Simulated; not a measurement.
# Tm4Pb2Pd4, PBE: a self-consistent calculation at fixed positions

Program: an electronic-structure code (development build), plane waves with its own PAW datasets. The cell is strained, with displaced atoms. It was generated, and needn't be a real material.

## Input

Lengths are in Å, energies in eV and positions fractional. Keys for the starting density, mixing and convergence are left out.

```yaml
crystal:
  lattice:
    - [7.661173, 0.008902, -0.137467]
    - [0.008902, 7.780917, 0.118138]
    - [-0.064074, 0.055065, 3.600005]
  atoms:
    - { symbol: Tm, position: [0.178187, 0.680965, 0.452009] }
    - { symbol: Tm, position: [0.324105, 0.164504, 0.487428] }
    - { symbol: Tm, position: [0.814356, 0.306553, 0.505533] }
    - { symbol: Tm, position: [0.67519, 0.82189, 0.551819] }
    - { symbol: Pb, position: [0.000677, 0.989978, 0.014736] }
    - { symbol: Pb, position: [0.524482, 0.504352, 0.011139] }
    - { symbol: Pd, position: [0.382893, 0.856907, 0.027889] }
    - { symbol: Pd, position: [0.106672, 0.356252, 0.006612] }
    - { symbol: Pd, position: [0.624251, 0.150263, 0.961303] }
    - { symbol: Pd, position: [0.898483, 0.630812, 0.970054] }
kpoints:
  mp_grid: { grid: [3, 3, 5], shift: [0.5, 0.0, 0.5] }
magnetization:
  spin_polarized: false
scf:
  occupations: { method: fermi_dirac }
  lower_state_search: "off"
hamiltonian:
  pseudopotentials: { kind: paw }
  xc: pbe
basis:
  ecutwfc: 420
```

## Result

- Free energy: -103355.9949 eV per cell, -10335.5995 eV per atom (its zero depends on the PAW datasets)
- Energy extrapolated to zero smearing: -103355.2199 eV per cell
- Valence electrons: 192
- k-points at the start of the run: 23
- Spin: not polarised

Electrons near each atom are the smooth valence density's integral over a sphere (radii in Å: Tm 1.40, Pb 1.40, Pd 1.40). The spheres may overlap, only waves up to 11 Å⁻¹ are summed, and the values aren't ionic charges.

| Atom | Electrons |
|---|---|
| Tm 1 | 20.99 |
| Tm 2 | 20.93 |
| Tm 3 | 21.05 |
| Tm 4 | 20.96 |
| Pb 5 | 12.14 |
| Pb 6 | 12.14 |
| Pd 7 | 17.40 |
| Pd 8 | 17.36 |
| Pd 9 | 17.47 |
| Pd 10 | 17.44 |

Long-wave Fourier components of the smooth valence density, as its integral over the cell times exp(-iG·r), in electrons:

| h k l | d, Å | Re | Im |
|---|---|---|---|
| 0 1 0 | 7.778 | 2.29 | 0.01 |
| 1 0 0 | 7.657 | 0.89 | 2.36 |
| 1 1 0 | 5.465 | -17.6 | -2.39 |
| 1 -1 0 | 5.448 | -27.3 | -2.39 |
| 0 2 0 | 3.889 | -37.8 | -2.98 |
| 2 0 0 | 3.829 | -17.6 | -4.39 |
| 0 0 1 | 3.597 | 2.26 | 1.00 |
| 1 2 0 | 3.472 | -14.0 | -2.61 |
| 1 -2 0 | 3.463 | 15.0 | -2.21 |
| 2 1 0 | 3.439 | 4.11 | 7.88 |
| 2 -1 0 | 3.431 | -12.5 | 1.38 |
| 0 1 1 | 3.304 | -3.03 | 3.44 |
| 1 0 -1 | 3.301 | 19.3 | 3.80 |
| 0 1 -1 | 3.228 | -5.38 | -1.50 |

This state isn't known to be the ground state.
